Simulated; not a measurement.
# CeS2Na, HSE06: a self-consistent calculation at fixed positions

Program: an electronic-structure code (development build), plane waves with its own PAW datasets. The cell is a known structure type with other elements put in, at an estimated volume. It was generated, and needn't be a real material.

## Input

Lengths are in Å, energies in eV and positions fractional. Keys for the starting density, mixing and convergence are left out.

```yaml
crystal:
  lattice:
    - [4.042746, 0.0, 0.0]
    - [-2.021373, 3.501122, 0.0]
    - [-2.021373, 1.167037, 6.802569]
  atoms:
    - { symbol: Ce, position: [0.0, 0.0, 0.0], spin: 1.0 }
    - { symbol: S, position: [0.25731, 0.74269, 0.77193] }
    - { symbol: S, position: [0.74269, 0.25731, 0.22807] }
    - { symbol: Na, position: [0.5, 0.5, 0.5] }
kpoints:
  mp_grid: { grid: [5, 5, 3], shift: [0, 0, 0] }
magnetization:
  spin_polarized: true
scf:
  occupations: { method: fermi_dirac }
hamiltonian:
  pseudopotentials: { kind: paw }
  xc: hse06
basis:
  ecutwfc: 420
```

## Result

- Free energy: -9878.6572 eV per cell, -2469.6643 eV per atom (its zero depends on the PAW datasets)
- Energy extrapolated to zero smearing: -9878.6572 eV per cell
- Valence electrons: 33
- k-points at the start of the run: 24
- Spin: collinear
- Total spin moment of the cell: about 1.0 μB

Electrons near each atom are the smooth valence density's integral over a sphere (radii in Å: Ce 1.40, S 1.32, Na 1.40). The spheres may overlap, only waves up to 11 Å⁻¹ are summed, and the values aren't ionic charges. The spin moments are the program's own, from other spheres that don't overlap.

| Atom | Electrons | Spin moment, μB |
|---|---|---|
| Ce 1 | 9.32 | 0.97 |
| S 2 | 5.44 | -0.01 |
| S 3 | 5.44 | -0.01 |
| Na 4 | 8.22 | 0.00 |

Long-wave Fourier components of the smooth valence density, as its integral over the cell times exp(-iG·r), in electrons:

| h k l | d, Å | Re | Im |
|---|---|---|---|
| 0 0 1 | 6.803 | 2.81 | 0.00 |
| 0 1 0 | 3.451 | -1.72 | 0.00 |
| 1 -1 -1 | 3.451 | -1.72 | 0.00 |
| 1 0 0 | 3.451 | -1.72 | 0.00 |
| 0 0 2 | 3.401 | 6.22 | 0.00 |
| 0 1 1 | 3.312 | 5.94 | 0.00 |
| 1 -1 0 | 3.312 | 5.94 | 0.00 |
| 1 0 -1 | 3.312 | 5.94 | 0.00 |
| 0 1 -1 | 2.887 | 15.8 | 0.00 |
| 1 0 1 | 2.887 | 15.8 | 0.00 |
| 1 -1 -2 | 2.887 | 15.8 | 0.00 |
| 0 1 2 | 2.657 | -3.66 | 0.00 |
| 1 0 -2 | 2.657 | -3.66 | 0.00 |
| 1 -1 1 | 2.657 | -3.66 | 0.00 |

This state isn't known to be the ground state. A hybrid can settle in a wrong state on a partly filled d or f shell, so these values are doubtful.
